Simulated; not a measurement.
# NiI2, a composed functional: a self-consistent calculation at fixed positions

Program: an electronic-structure code (development build), plane waves with its own PAW datasets. The cell matches entry 9008014 of the Crystallography Open Database, at 1.025 times its volume per atom.

## Input

Lengths are in Å, energies in eV and positions fractional. Keys for the starting density, mixing and convergence are left out.

```yaml
crystal:
  lattice:
    - [1.96742474, 1.13589416, 6.61017411]
    - [-1.96742474, 1.13589416, 6.61017411]
    - [0.0, -2.27178832, 6.61017411]
  atoms:
    - { symbol: Ni, position: [0.0, 0.0, 0.0], spin: 2.0 }
    - { symbol: I, position: [0.25, 0.25, 0.25] }
    - { symbol: I, position: [0.75, 0.75, 0.75] }
kpoints:
  mp_grid: { grid: [5, 5, 5], shift: [0, 0, 0] }
magnetization:
  spin_polarized: true
scf:
  occupations: { method: fermi_dirac }
hamiltonian:
  pseudopotentials: { kind: paw }
  xc:
    exchange: pbe
    correlation: pbe
    exx: { coeff: 0.458, omega: 0.194 }
basis:
  ecutwfc: 420
```

## Result

- Free energy: -20882.2785 eV per cell, -6960.7595 eV per atom (its zero depends on the PAW datasets)
- Energy extrapolated to zero smearing: -20882.2785 eV per cell
- Valence electrons: 52
- k-points at the start of the run: 19
- Spin: collinear
- Total spin moment of the cell: about 2.0 μB

Electrons near each atom are the smooth valence density's integral over a sphere (radii in Å: Ni 1.38, I 1.40). The spheres may overlap, only waves up to 11 Å⁻¹ are summed, and the values aren't ionic charges. The spin moments are the program's own, from other spheres that don't overlap.

| Atom | Electrons | Spin moment, μB |
|---|---|---|
| Ni 1 | 16.89 | 1.75 |
| I 2 | 15.15 | 0.10 |
| I 3 | 15.15 | 0.10 |

Long-wave Fourier components of the smooth valence density, as its integral over the cell times exp(-iG·r), in electrons:

| h k l | d, Å | Re | Im |
|---|---|---|---|
| 1 1 1 | 6.610 | 16.7 | 0.00 |
| 0 1 0 | 3.358 | 14.1 | 0.00 |
| 1 0 0 | 3.358 | 14.1 | 0.00 |
| 0 0 1 | 3.358 | 14.1 | 0.00 |
| 2 2 2 | 3.305 | -7.91 | 0.00 |
| 0 1 1 | 3.223 | -7.66 | 0.00 |
| 1 1 0 | 3.223 | -7.66 | 0.00 |
| 1 0 1 | 3.223 | -7.66 | 0.00 |
| 1 2 1 | 2.808 | 32.0 | 0.00 |
| 2 1 1 | 2.808 | 32.0 | 0.00 |
| 1 1 2 | 2.808 | 32.0 | 0.00 |
| 1 2 2 | 2.585 | 12.4 | 0.00 |
| 2 2 1 | 2.585 | 12.4 | 0.00 |
| 2 1 2 | 2.585 | 12.4 | 0.00 |

This state isn't known to be the ground state.
